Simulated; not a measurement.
# SiPt, r2SCAN: a self-consistent calculation at fixed positions

Program: an electronic-structure code (development build), plane waves with its own PAW datasets. The system is an isolated atom, molecule or cluster in a periodic box.

## Input

Lengths are in Å, energies in eV and positions fractional. Keys for the starting density, mixing and convergence are left out.

```yaml
crystal:
  lattice:
    - [13.228058, 0.0, 0.0]
    - [0.0, 9.177621, 0.0]
    - [0.0, 0.0, 11.170543]
  atoms:
    - { symbol: Si, position: [0.386443, 0.071813, 0.257418] }
    - { symbol: Pt, position: [0.553172, 0.055828, 0.217147] }
kpoints:
  mp_grid: { grid: [1, 1, 1], shift: [0.0, 0.0, 0.0] }
magnetization:
  spin_polarized: false
scf:
  occupations: { method: fermi_dirac }
  lower_state_search: "off"
hamiltonian:
  pseudopotentials: { kind: paw }
  xc: r2scan
basis:
  ecutwfc: 500
```

## Result

- Free energy: -13170.7267 eV per cell, -6585.3633 eV per atom (its zero depends on the PAW datasets)
- Energy extrapolated to zero smearing: -13170.7259 eV per cell
- Valence electrons: 22
- k-points at the start of the run: 1
- Spin: not polarised

Electrons near each atom are the smooth valence density's integral over a sphere (radii in Å: Si 1.40, Pt 1.40). The spheres may overlap, only waves up to 11 Å⁻¹ are summed, and the values aren't ionic charges.

| Atom | Electrons |
|---|---|
| Si 1 | 2.90 |
| Pt 2 | 16.83 |

Long-wave Fourier components of the smooth valence density, as its integral over the cell times exp(-iG·r), in electrons:

| h k l | d, Å | Re | Im |
|---|---|---|---|
| 1 0 0 | 13.228 | -19.4 | 3.43 |
| 0 0 1 | 11.171 | 3.39 | -20.5 |
| 0 1 0 | 9.178 | 19.0 | -7.32 |
| 1 0 1 | 8.535 | 0.09 | 19.3 |
| 1 0 -1 | 8.535 | -6.46 | -17.0 |
| 1 1 0 | 7.540 | -15.9 | 9.64 |
| 1 -1 0 | 7.540 | -17.9 | -3.20 |
| 0 1 1 | 7.091 | -3.83 | -18.8 |
| 0 1 -1 | 7.091 | 9.83 | 16.7 |
| 2 0 0 | 6.614 | 13.4 | -7.23 |
| 1 1 1 | 6.250 | 6.66 | 16.9 |
| 1 1 -1 | 6.250 | -11.5 | -12.8 |
| 1 -1 1 | 6.250 | -6.14 | 16.8 |
| 1 -1 -1 | 6.250 | -0.29 | -16.7 |

This state isn't known to be the ground state.
